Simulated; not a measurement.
# HoBi, r2SCAN: a self-consistent calculation at fixed positions

Program: an electronic-structure code (development build), plane waves with its own PAW datasets. The cell matches entry 9008643 of the Crystallography Open Database, at 0.980 times its volume per atom.

## Input

Lengths are in Å, energies in eV and positions fractional. Keys for the starting density, mixing and convergence are left out.

```yaml
crystal:
  lattice:
    - [0.0, 3.093209, 3.093209]
    - [3.093209, 0.0, 3.093209]
    - [3.093209, 3.093209, 0.0]
  atoms:
    - { symbol: Ho, position: [0.0, 0.0, 0.0] }
    - { symbol: Bi, position: [0.5, 0.5, 0.5] }
kpoints:
  mp_grid: { grid: [5, 5, 5], shift: [0.0, 0.0, 0.0] }
magnetization:
  spin_polarized: false
scf:
  occupations: { method: fermi_dirac }
  lower_state_search: standard
hamiltonian:
  pseudopotentials: { kind: paw }
  xc: r2scan
basis:
  ecutwfc: 500
```

## Result

- Free energy: -23740.9093 eV per cell, -11870.4547 eV per atom (its zero depends on the PAW datasets)
- Energy extrapolated to zero smearing: -23740.7237 eV per cell
- Valence electrons: 36
- k-points at the start of the run: 63 (the crystal's symmetry wasn't imposed)
- Spin: not polarised

Electrons near each atom are the smooth valence density's integral over a sphere (radii in Å: Ho 1.40, Bi 1.40). The spheres may overlap, only waves up to 11 Å⁻¹ are summed, and the values aren't ionic charges.

| Atom | Electrons |
|---|---|
| Ho 1 | 18.91 |
| Bi 2 | 13.15 |

Long-wave Fourier components of the smooth valence density, as its integral over the cell times exp(-iG·r), in electrons:

| h k l | d, Å | Re | Im |
|---|---|---|---|
| 0 0 1 | 3.572 | 5.59 | 0.00 |
| 0 1 0 | 3.572 | 5.58 | 0.00 |
| 1 0 0 | 3.572 | 5.59 | 0.00 |
| 1 1 1 | 3.572 | 5.59 | 0.00 |
| 0 1 1 | 3.093 | 22.0 | 0.00 |
| 1 0 1 | 3.093 | 22.0 | 0.00 |
| 1 1 0 | 3.093 | 22.0 | 0.00 |
| 0 1 -1 | 2.187 | 15.5 | 0.00 |
| 1 0 -1 | 2.187 | 15.5 | 0.00 |
| 1 1 2 | 2.187 | 15.5 | 0.00 |
| 1 2 1 | 2.187 | 15.5 | 0.00 |
| 1 -1 0 | 2.187 | 15.5 | 0.00 |
| 2 1 1 | 2.187 | 15.5 | 0.00 |
| 0 1 2 | 1.865 | 4.92 | 0.00 |

This state isn't known to be the ground state.
